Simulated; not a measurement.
# BaP2Zn2, PBE: a self-consistent calculation at fixed positions

Program: an electronic-structure code (development build), plane waves with its own PAW datasets. The cell matches entry 7221353 of the Crystallography Open Database, at 1.036 times its volume per atom.

## Input

Lengths are in Å, energies in eV and positions fractional. Keys for the starting density, mixing and convergence are left out.

```yaml
crystal:
  lattice:
    - [0.0, 4.066821, 0.0]
    - [4.066821, 0.0, 0.0]
    - [2.033411, 2.033411, -6.692698]
  atoms:
    - { symbol: Ba, position: [0.0, 0.0, 0.0] }
    - { symbol: P, position: [0.3607, 0.3607, 0.2786] }
    - { symbol: P, position: [0.6393, 0.6393, 0.7214] }
    - { symbol: Zn, position: [0.75, 0.25, 0.5] }
    - { symbol: Zn, position: [0.25, 0.75, 0.5] }
kpoints:
  mp_grid: { grid: [5, 5, 3], shift: [0.0, 0.0, 0.5] }
magnetization:
  spin_polarized: false
scf:
  occupations: { method: fermi_dirac }
  lower_state_search: "off"
hamiltonian:
  pseudopotentials: { kind: paw }
  xc: pbe
basis:
  ecutwfc: 420
```

## Result

- Free energy: -14102.3315 eV per cell, -2820.4663 eV per atom (its zero depends on the PAW datasets)
- Energy extrapolated to zero smearing: -14102.3257 eV per cell
- Valence electrons: 44
- k-points at the start of the run: 24
- Spin: not polarised

Electrons near each atom are the smooth valence density's integral over a sphere (radii in Å: Ba 1.40, P 1.39, Zn 1.40). The spheres may overlap, only waves up to 11 Å⁻¹ are summed, and the values aren't ionic charges.

| Atom | Electrons |
|---|---|
| Ba 1 | 7.32 |
| P 2 | 4.52 |
| P 3 | 4.52 |
| Zn 4 | 11.30 |
| Zn 5 | 11.30 |

Long-wave Fourier components of the smooth valence density, as its integral over the cell times exp(-iG·r), in electrons:

| h k l | d, Å | Re | Im |
|---|---|---|---|
| 0 0 1 | 6.693 | -15.8 | 0.00 |
| 0 1 0 | 3.891 | 1.32 | 0.00 |
| 0 1 1 | 3.891 | 1.32 | 0.00 |
| 1 0 0 | 3.891 | 1.32 | 0.00 |
| 1 0 1 | 3.891 | 1.32 | 0.00 |
| 0 0 2 | 3.346 | 17.6 | 0.00 |
| 0 1 -1 | 3.006 | 6.57 | 0.00 |
| 1 0 -1 | 3.006 | 6.57 | 0.00 |
| 0 1 2 | 3.006 | 6.57 | 0.00 |
| 1 0 2 | 3.006 | 6.57 | 0.00 |
| 1 1 1 | 2.876 | -10.0 | 0.00 |
| 1 -1 0 | 2.876 | -10.0 | 0.00 |
| 1 1 0 | 2.642 | 17.8 | 0.00 |
| 1 1 2 | 2.642 | 17.8 | 0.00 |

This state isn't known to be the ground state.
